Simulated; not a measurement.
# Li2Al2Gd4, PBE: a self-consistent calculation at fixed positions

Program: an electronic-structure code (development build), plane waves with its own PAW datasets. The cell is a known structure type with other elements put in, at an estimated volume. It was generated, and needn't be a real material.

## Input

Lengths are in Å, energies in eV and positions fractional. Keys for the starting density, mixing and convergence are left out.

```yaml
crystal:
  lattice:
    - [1.7897547, 3.09994393, 0.0]
    - [-1.7897547, 3.09994393, 0.0]
    - [0.0, -4.13324984, 12.11449614]
  atoms:
    - { symbol: Li, position: [0.0, 0.0, 0.0] }
    - { symbol: Li, position: [0.0, 0.0, 0.5] }
    - { symbol: Al, position: [0.5, 0.5, 0.25] }
    - { symbol: Al, position: [0.5, 0.5, 0.75] }
    - { symbol: Gd, position: [0.2375, 0.2375, 0.35625] }
    - { symbol: Gd, position: [0.2375, 0.2375, 0.85625] }
    - { symbol: Gd, position: [0.7625, 0.7625, 0.14375] }
    - { symbol: Gd, position: [0.7625, 0.7625, 0.64375] }
kpoints:
  mp_grid: { grid: [6, 6, 2], shift: [0.5, 0.5, 0.0] }
magnetization:
  spin_polarized: true
scf:
  occupations: { method: gaussian, width: 0.0363 }
hamiltonian:
  pseudopotentials: { kind: paw }
  xc: pbe
basis:
  ecutwfc: 420
```

## Result

- Free energy: -38799.1121 eV per cell, -4849.8890 eV per atom (its zero depends on the PAW datasets)
- Energy extrapolated to zero smearing: -38799.1093 eV per cell
- Valence electrons: 84
- k-points at the start of the run: 24
- Spin: collinear
- Total spin moment of the cell: about 32.8 μB

Electrons near each atom are the smooth valence density's integral over a sphere (radii in Å: Li 1.40, Al 1.40, Gd 1.40). The spheres may overlap, only waves up to 11 Å⁻¹ are summed, and the values aren't ionic charges. The spin moments are the program's own, from other spheres that don't overlap.

| Atom | Electrons | Spin moment, μB |
|---|---|---|
| Li 1 | 3.04 | 0.28 |
| Li 2 | 3.04 | 0.28 |
| Al 3 | 3.32 | 0.21 |
| Al 4 | 3.32 | 0.21 |
| Gd 5 | 16.37 | 7.06 |
| Gd 6 | 16.37 | 7.06 |
| Gd 7 | 16.37 | 7.06 |
| Gd 8 | 16.37 | 7.06 |

Long-wave Fourier components of the smooth valence density, as its integral over the cell times exp(-iG·r), in electrons:

| h k l | d, Å | Re | Im |
|---|---|---|---|
| 0 0 2 | 6.057 | -13.7 | 0.00 |
| 1 0 0 | 3.056 | 5.82 | 0.00 |
| 0 1 0 | 3.056 | 5.82 | 0.00 |
| 1 1 -2 | 3.056 | 5.81 | 0.00 |
| 0 0 4 | 3.029 | -32.5 | 0.00 |
| 0 1 -2 | 2.934 | -35.8 | 0.00 |
| 1 0 -2 | 2.934 | -35.8 | 0.00 |
| 1 1 0 | 2.934 | -35.8 | 0.00 |
| 1 0 2 | 2.561 | 37.5 | 0.00 |
| 0 1 2 | 2.561 | 37.5 | 0.00 |
| 1 1 -4 | 2.561 | 37.5 | 0.00 |
| 1 0 -4 | 2.358 | 15.5 | 0.00 |
| 0 1 -4 | 2.358 | 15.5 | 0.00 |
| 1 1 2 | 2.358 | 15.4 | 0.00 |

This state isn't known to be the ground state.
